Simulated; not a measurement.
# IrCd2Na3O6, a composed functional: a self-consistent calculation at fixed positions

Program: an electronic-structure code (development build), plane waves with its own PAW datasets. The cell is strained, with displaced atoms. It was generated, and needn't be a real material.

## Input

Lengths are in Å, energies in eV and positions fractional. Keys for the starting density, mixing and convergence are left out.

```yaml
crystal:
  lattice:
    - [2.898612, 4.982473, 0.000518]
    - [2.967952, -5.022611, 0.057485]
    - [1.956092, 0.017382, -5.536779]
  atoms:
    - { symbol: Ir, position: [0.997335, 0.004644, 0.001213] }
    - { symbol: Cd, position: [0.667896, 0.329546, 0.001534] }
    - { symbol: Cd, position: [0.32234, 0.66386, 0.012021] }
    - { symbol: Na, position: [0.508162, 0.509875, 0.498146] }
    - { symbol: Na, position: [0.833567, 0.174364, 0.490889] }
    - { symbol: Na, position: [0.167581, 0.823292, 0.498948] }
    - { symbol: O, position: [0.62436, 0.932449, 0.239668] }
    - { symbol: O, position: [0.064075, 0.356107, 0.783027] }
    - { symbol: O, position: [0.349685, 0.061818, 0.791683] }
    - { symbol: O, position: [0.917663, 0.642346, 0.220339] }
    - { symbol: O, position: [0.768812, 0.759524, 0.79154] }
    - { symbol: O, position: [0.229023, 0.215816, 0.203236] }
kpoints:
  mp_grid: { grid: [4, 4, 3], shift: [0.0, 0.5, 0.0] }
magnetization:
  spin_polarized: false
scf:
  occupations: { method: methfessel_paxton, width: 0.0184 }
  lower_state_search: "off"
hamiltonian:
  pseudopotentials: { kind: paw }
  xc:
    exchange: { pbe: { weight: 1.0, kappa: 0.767, mu: 0.1857 } }
    correlation: { pbe: { weight: 1.0, beta: 0.048 } }
basis:
  ecutwfc: 420
```

## Result

- Free energy: -36209.8519 eV per cell, -3017.4877 eV per atom (its zero depends on the PAW datasets)
- Energy extrapolated to zero smearing: -36209.8518 eV per cell
- Valence electrons: 120
- k-points at the start of the run: 24
- Spin: not polarised

Electrons near each atom are the smooth valence density's integral over a sphere (radii in Å: Ir 1.40, Cd 1.40, Na 1.40, O 0.95). The spheres may overlap, only waves up to 11 Å⁻¹ are summed, and the values aren't ionic charges.

| Atom | Electrons |
|---|---|
| Ir 1 | 16.00 |
| Cd 2 | 18.69 |
| Cd 3 | 18.62 |
| Na 4 | 8.37 |
| Na 5 | 8.36 |
| Na 6 | 8.36 |
| O 7 | 5.55 |
| O 8 | 5.57 |
| O 9 | 5.58 |
| O 10 | 5.58 |
| O 11 | 5.54 |
| O 12 | 5.58 |

Long-wave Fourier components of the smooth valence density, as its integral over the cell times exp(-iG·r), in electrons:

| h k l | d, Å | Re | Im |
|---|---|---|---|
| 0 0 1 | 5.556 | 32.1 | -2.36 |
| 1 -1 0 | 5.002 | 0.05 | -0.49 |
| 0 1 0 | 4.888 | 0.70 | 0.11 |
| 1 0 0 | 4.819 | 1.73 | 0.15 |
| 0 1 1 | 4.317 | 0.75 | -2.24 |
| 1 0 1 | 4.301 | 0.53 | -0.21 |
| 1 -1 1 | 3.738 | -1.34 | 0.10 |
| 1 -1 -1 | 3.697 | -2.99 | -1.91 |
| 0 1 -1 | 3.247 | -4.88 | -1.37 |
| 1 0 -1 | 3.213 | -3.35 | -2.51 |
| 1 1 1 | 2.884 | 16.1 | -0.07 |
| 1 -2 0 | 2.880 | 12.5 | -0.22 |
| 2 -1 0 | 2.838 | 14.0 | 1.59 |
| 0 0 2 | 2.778 | 30.7 | 0.17 |

This state isn't known to be the ground state.
